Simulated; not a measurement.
# SeB2Co3, PBE: a self-consistent calculation at fixed positions

Program: an electronic-structure code (development build), plane waves with its own PAW datasets. The cell is a known structure type with other elements put in, then strained and with its atoms displaced. It was generated, and needn't be a real material.

## Input

Lengths are in Å, energies in eV and positions fractional. Keys for the starting density, mixing and convergence are left out.

```yaml
crystal:
  lattice:
    - [4.906765, 0.038877, 0.004235]
    - [-2.419714, 4.238086, -0.061891]
    - [0.002525, -0.041156, 2.86426]
  atoms:
    - { symbol: Se, position: [0.008783, 0.980986, 0.94061] }
    - { symbol: B, position: [0.333682, 0.67333, 0.956153] }
    - { symbol: B, position: [0.657622, 0.302022, 0.01011] }
    - { symbol: Co, position: [0.521359, 0.98906, 0.507096], spin: 3, spin_axis: [0.44769, -0.0093, 0.89414] }
    - { symbol: Co, position: [0.51385, 0.511486, 0.50922], spin: 3, spin_axis: [0.4467, 0.01641, -0.89453] }
    - { symbol: Co, position: [0.988483, 0.510766, 0.493609], spin: 3, spin_axis: [0.44769, -0.0093, 0.89414] }
kpoints:
  mp_grid: { grid: [4, 4, 6], shift: [0.0, 0.0, 0.0] }
magnetization:
  noncollinear: true
  spin_orbit: false
scf:
  occupations: { method: fermi_dirac, width: 0.0106 }
hamiltonian:
  pseudopotentials: { kind: paw }
  xc: pbe
basis:
  ecutwfc: 420
```

## Result

- Free energy: -21157.6283 eV per cell, -3526.2714 eV per atom (its zero depends on the PAW datasets)
- Energy extrapolated to zero smearing: -21157.6276 eV per cell
- Valence electrons: 73
- k-points at the start of the run: 52
- Spin: spinor wavefunctions
- Total spin moment of the cell: about (0.2, 0.0, -0.3) μB

Electrons near each atom are the smooth valence density's integral over a sphere (radii in Å: Se 1.40, B 1.15, Co 1.39). The spheres may overlap, only waves up to 11 Å⁻¹ are summed, and the values aren't ionic charges. The spin moments are the program's own, under a smooth weight round each atom that overlaps its neighbours', so an atom can show some of a neighbour's spin and they needn't add up to the total.

| Atom | Electrons | Spin moment (x, y, z), μB |
|---|---|---|
| Se 1 | 14.85 | 0.01, 0.00, -0.01 |
| B 2 | 3.33 | 0.01, 0.00, -0.01 |
| B 3 | 3.28 | 0.01, 0.00, -0.01 |
| Co 4 | 17.73 | 0.07, 0.00, -0.10 |
| Co 5 | 17.50 | 0.07, 0.00, -0.10 |
| Co 6 | 17.51 | 0.04, 0.00, -0.06 |

Long-wave Fourier components of the smooth valence density, as its integral over the cell times exp(-iG·r), in electrons:

| h k l | d, Å | Re | Im |
|---|---|---|---|
| 1 0 0 | 4.280 | -3.66 | 3.49 |
| 0 1 0 | 4.256 | -3.30 | 4.42 |
| 1 -1 0 | 4.222 | -3.72 | -1.42 |
| 0 0 1 | 2.863 | -24.7 | 4.89 |
| 1 1 0 | 2.473 | -0.13 | -0.32 |
| 2 -1 0 | 2.453 | -0.52 | -7.12 |
| 1 -2 0 | 2.439 | -0.27 | 1.71 |
| 0 1 -1 | 2.408 | 19.5 | -4.89 |
| 1 0 -1 | 2.394 | 18.1 | -5.33 |
| 1 -1 1 | 2.387 | 18.2 | 1.80 |
| 1 0 1 | 2.366 | 18.7 | -2.04 |
| 1 -1 -1 | 2.353 | 17.7 | -5.65 |
| 0 1 1 | 2.345 | 17.7 | 2.07 |
| 2 0 0 | 2.140 | 37.4 | -3.90 |

This state isn't known to be the ground state.
